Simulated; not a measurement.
# OsO6MgBa2, PBEsol: a self-consistent calculation at fixed positions

Program: an electronic-structure code (development build), plane waves with its own PAW datasets. The cell is a known structure type with other elements put in, at an estimated volume. It was generated, and needn't be a real material.

## Input

Lengths are in Å, energies in eV and positions fractional. Keys for the starting density, mixing and convergence are left out.

```yaml
crystal:
  lattice:
    - [0.0, 5.71019161, 0.0]
    - [5.71019161, 0.0, 0.0]
    - [2.8550953, 2.8550953, -4.06072524]
  atoms:
    - { symbol: Os, position: [0.0, 0.0, 0.0] }
    - { symbol: O, position: [0.2466, 0.2466, 0.0] }
    - { symbol: O, position: [0.2466, 0.7534, 0.0] }
    - { symbol: O, position: [0.7534, 0.7534, 0.0] }
    - { symbol: O, position: [0.7534, 0.2466, 0.0] }
    - { symbol: Mg, position: [0.5, 0.5, 0.0] }
    - { symbol: O, position: [0.2471, 0.2471, 0.5058] }
    - { symbol: O, position: [0.7529, 0.7529, 0.4942] }
    - { symbol: Ba, position: [0.75, 0.25, 0.5] }
    - { symbol: Ba, position: [0.25, 0.75, 0.5] }
kpoints:
  mp_grid: { grid: [4, 4, 5], shift: [0.5, 0.5, 0.5] }
magnetization:
  spin_polarized: false
scf:
  occupations: { method: gaussian, width: 0.0174 }
  lower_state_search: "off"
hamiltonian:
  pseudopotentials: { kind: paw }
  xc: pbesol
basis:
  ecutwfc: 420
```

## Result

- Free energy: -28260.7226 eV per cell, -2826.0723 eV per atom (its zero depends on the PAW datasets)
- Energy extrapolated to zero smearing: -28260.7216 eV per cell
- Valence electrons: 82
- k-points at the start of the run: 26
- Spin: not polarised

Electrons near each atom are the smooth valence density's integral over a sphere (radii in Å: Os 1.40, O 0.95, Mg 1.40, Ba 1.40). The spheres may overlap, only waves up to 11 Å⁻¹ are summed, and the values aren't ionic charges.

| Atom | Electrons |
|---|---|
| Os 1 | 15.28 |
| O 2 | 5.65 |
| O 3 | 5.65 |
| O 4 | 5.65 |
| O 5 | 5.65 |
| Mg 6 | 9.83 |
| O 7 | 5.65 |
| O 8 | 5.65 |
| Ba 9 | 7.41 |
| Ba 10 | 7.41 |

Long-wave Fourier components of the smooth valence density, as the integral over the cell of the density times exp(-iG·r), in electrons:

| h k l | d, Å | Re | Im |
|---|---|---|---|
| 0 1 0 | 4.671 | 4.44 | 0.00 |
| 1 0 0 | 4.671 | 4.44 | 0.00 |
| 0 1 1 | 4.671 | 4.44 | 0.00 |
| 1 0 1 | 4.671 | 4.44 | 0.00 |
| 0 0 1 | 4.061 | 18.8 | 0.00 |
| 1 1 1 | 4.038 | 18.8 | 0.00 |
| 1 -1 0 | 4.038 | 18.8 | 0.00 |
| 1 1 0 | 2.863 | 12.9 | 0.00 |
| 1 -1 1 | 2.863 | 12.9 | 0.00 |
| 1 -1 -1 | 2.863 | 12.9 | 0.00 |
| 1 1 2 | 2.863 | 12.9 | 0.00 |
| 0 2 1 | 2.855 | 12.9 | 0.00 |
| 2 0 1 | 2.855 | 12.9 | 0.00 |
| 0 1 -1 | 2.446 | 0.43 | 0.00 |

This state isn't known to be the ground state.
